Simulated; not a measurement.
# Ca2Ag4As4, a composed functional: a self-consistent calculation at fixed positions

Program: an electronic-structure code (development build), plane waves with its own PAW datasets. The cell is a known structure type with other elements put in, then strained and with its atoms displaced. It was generated, and needn't be a real material.

## Input

Lengths are in Å, energies in eV and positions fractional. Keys for the starting density, mixing and convergence are left out.

```yaml
crystal:
  lattice:
    - [1.987046, 3.40345, 0.024963]
    - [-1.973163, 3.395434, 0.031423]
    - [-0.027963, 0.140902, 17.099911]
  atoms:
    - { symbol: Ca, position: [0.092503, 0.909168, 0.498625] }
    - { symbol: Ca, position: [0.003898, 0.955995, 0.005782] }
    - { symbol: Ag, position: [0.637562, 0.671655, 0.330478] }
    - { symbol: Ag, position: [0.338384, 0.342553, 0.830524] }
    - { symbol: Ag, position: [0.718716, 0.620686, 0.163856] }
    - { symbol: Ag, position: [0.394832, 0.369556, 0.672482] }
    - { symbol: As, position: [0.327133, 0.362132, 0.39542] }
    - { symbol: As, position: [0.619194, 0.665967, 0.904163] }
    - { symbol: As, position: [0.240896, 0.342265, 0.10848] }
    - { symbol: As, position: [0.69105, 0.665406, 0.589821] }
kpoints:
  mp_grid: { grid: [3, 3, 1], shift: [0, 0, 0] }
magnetization:
  spin_polarized: false
scf:
  occupations: { method: cold, width: 0.0952 }
hamiltonian:
  pseudopotentials: { kind: paw }
  xc:
    exchange: pbe
    correlation: pbe
    exx: [{ coeff: 0.332, omega: 0.559 }, { coeff: 0.032 }]
basis:
  ecutwfc: 420
```

## Result

The hybrid ran on the mesh above. Its free energy and density were then corrected to a 5×5×1 mesh, by adding the change that a PBE run showed between the two meshes.

- Free energy: -53442.1618 eV per cell, -5344.2162 eV per atom (its zero depends on the PAW datasets)
- Valence electrons: 156
- k-points at the start of the run: 5
- Spin: not polarised

Electrons near each atom are the smooth valence density's integral over a sphere (radii in Å: Ca 1.40, Ag 1.40, As 1.40). The spheres may overlap, only waves up to 11 Å⁻¹ are summed, and the values aren't ionic charges.

| Atom | Electrons |
|---|---|
| Ca 1 | 8.70 |
| Ca 2 | 8.59 |
| Ag 3 | 18.16 |
| Ag 4 | 18.10 |
| Ag 5 | 18.48 |
| Ag 6 | 18.04 |
| As 7 | 14.20 |
| As 8 | 14.13 |
| As 9 | 14.72 |
| As 10 | 14.14 |

Long-wave Fourier components of the smooth valence density, as its integral over the cell times exp(-iG·r), in electrons:

| h k l | d, Å | Re | Im |
|---|---|---|---|
| 0 0 1 | 17.098 | 0.34 | -2.00 |
| 0 0 2 | 8.549 | -1.73 | -0.51 |
| 0 0 3 | 5.699 | -2.48 | -1.72 |
| 0 0 4 | 4.274 | -51.8 | -1.66 |
| 1 0 0 | 3.428 | -34.7 | -2.83 |
| 0 0 5 | 3.420 | -3.50 | 9.84 |
| 0 1 0 | 3.416 | -46.3 | 6.50 |
| 1 1 0 | 3.399 | -27.2 | -0.38 |
| 1 0 1 | 3.365 | 22.5 | -9.88 |
| 1 0 -1 | 3.358 | -8.91 | 10.1 |
| 0 1 1 | 3.357 | 16.8 | -3.16 |
| 1 1 1 | 3.344 | -28.8 | 5.97 |
| 0 1 -1 | 3.342 | -15.6 | -5.26 |
| 1 1 -1 | 3.323 | 18.2 | -13.6 |

This state isn't known to be the ground state.
